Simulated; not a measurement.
# CsHgBe3O6PCa3Cl3, PBE: a self-consistent calculation at fixed positions

Program: an electronic-structure code (development build), plane waves with its own PAW datasets. The cell is a stack of two films. It was generated, and needn't be a real material.

## Input

Lengths are in Å, energies in eV and positions fractional. Keys for the starting density, mixing and convergence are left out.

```yaml
crystal:
  lattice:
    - [5.569697, 0.00549, -0.000653]
    - [-0.00549, -5.569191, 0.001654]
    - [-0.001397, -0.003537, 11.910295]
  atoms:
    - { symbol: Cs, position: [0.730435, 0.935099, 0.168276] }
    - { symbol: Hg, position: [0.234813, 0.456286, 0.405107] }
    - { symbol: Be, position: [0.72911, 0.445395, 0.399153] }
    - { symbol: Be, position: [0.222871, 0.439283, 0.170033] }
    - { symbol: Be, position: [0.240341, 0.93763, 0.400999] }
    - { symbol: O, position: [0.735775, 0.439531, 0.280781] }
    - { symbol: O, position: [0.72955, 0.438279, 0.058806] }
    - { symbol: O, position: [0.228147, 0.189881, 0.167102] }
    - { symbol: O, position: [0.229057, 0.71405, 0.177693] }
    - { symbol: O, position: [0.973372, 0.946129, 0.406491] }
    - { symbol: O, position: [0.505085, 0.950636, 0.397882] }
    - { symbol: P, position: [0.956453, 0.575113, 0.603809] }
    - { symbol: Ca, position: [0.951381, 0.580506, 0.842404] }
    - { symbol: Ca, position: [0.95349, 0.07488, 0.602747] }
    - { symbol: Ca, position: [0.436117, 0.581511, 0.606006] }
    - { symbol: Cl, position: [0.445945, 0.078563, 0.608139] }
    - { symbol: Cl, position: [0.445072, 0.586107, 0.842672] }
    - { symbol: Cl, position: [0.957969, 0.071438, 0.841641] }
kpoints:
  mp_grid: { grid: [3, 3, 2], shift: [0.0, 0.0, 0.5] }
magnetization:
  spin_polarized: false
scf:
  occupations: { method: fermi_dirac }
  lower_state_search: "off"
hamiltonian:
  pseudopotentials: { kind: paw }
  xc: pbe
basis:
  ecutwfc: 420
```

## Result

- Free energy: -32613.7543 eV per cell, -1811.8752 eV per atom (its zero depends on the PAW datasets)
- Energy extrapolated to zero smearing: -32613.3952 eV per cell
- Valence electrons: 127
- k-points at the start of the run: 9
- Spin: not polarised

Electrons near each atom are the smooth valence density's integral over a sphere (radii in Å: Cs 1.40, Hg 1.40, Be 1.31, O 0.95, P 1.39, Ca 1.40, Cl 1.28). The spheres may overlap, only waves up to 11 Å⁻¹ are summed, and the values aren't ionic charges.

| Atom | Electrons |
|---|---|
| Cs 1 | 6.68 |
| Hg 2 | 18.47 |
| Be 3 | 2.99 |
| Be 4 | 4.29 |
| Be 5 | 4.17 |
| O 6 | 5.56 |
| O 7 | 5.20 |
| O 8 | 5.55 |
| O 9 | 5.46 |
| O 10 | 5.58 |
| O 11 | 5.53 |
| P 12 | 4.47 |
| Ca 13 | 8.36 |
| Ca 14 | 8.51 |
| Ca 15 | 8.56 |
| Cl 16 | 6.27 |
| Cl 17 | 6.21 |
| Cl 18 | 6.23 |

Long-wave Fourier components of the smooth valence density, as its integral over the cell times exp(-iG·r), in electrons:

| h k l | d, Å | Re | Im |
|---|---|---|---|
| 0 0 1 | 11.910 | -25.0 | -9.45 |
| 0 0 2 | 5.955 | -2.16 | 4.51 |
| 1 0 0 | 5.570 | 7.39 | -10.7 |
| 0 1 0 | 5.569 | -15.3 | 0.67 |
| 0 1 1 | 5.046 | -5.51 | 3.76 |
| 1 0 -1 | 5.046 | 10.6 | 11.8 |
| 1 0 1 | 5.045 | -3.85 | 20.7 |
| 0 1 -1 | 5.044 | 2.76 | 1.70 |
| 0 1 2 | 4.069 | -3.26 | -16.7 |
| 1 0 -2 | 4.068 | -8.46 | -11.5 |
| 1 0 2 | 4.067 | 4.11 | 4.45 |
| 0 1 -2 | 4.066 | 2.44 | 10.4 |
| 0 0 3 | 3.970 | -11.8 | -2.99 |
| 1 -1 0 | 3.942 | 6.90 | 15.1 |

This state isn't known to be the ground state.
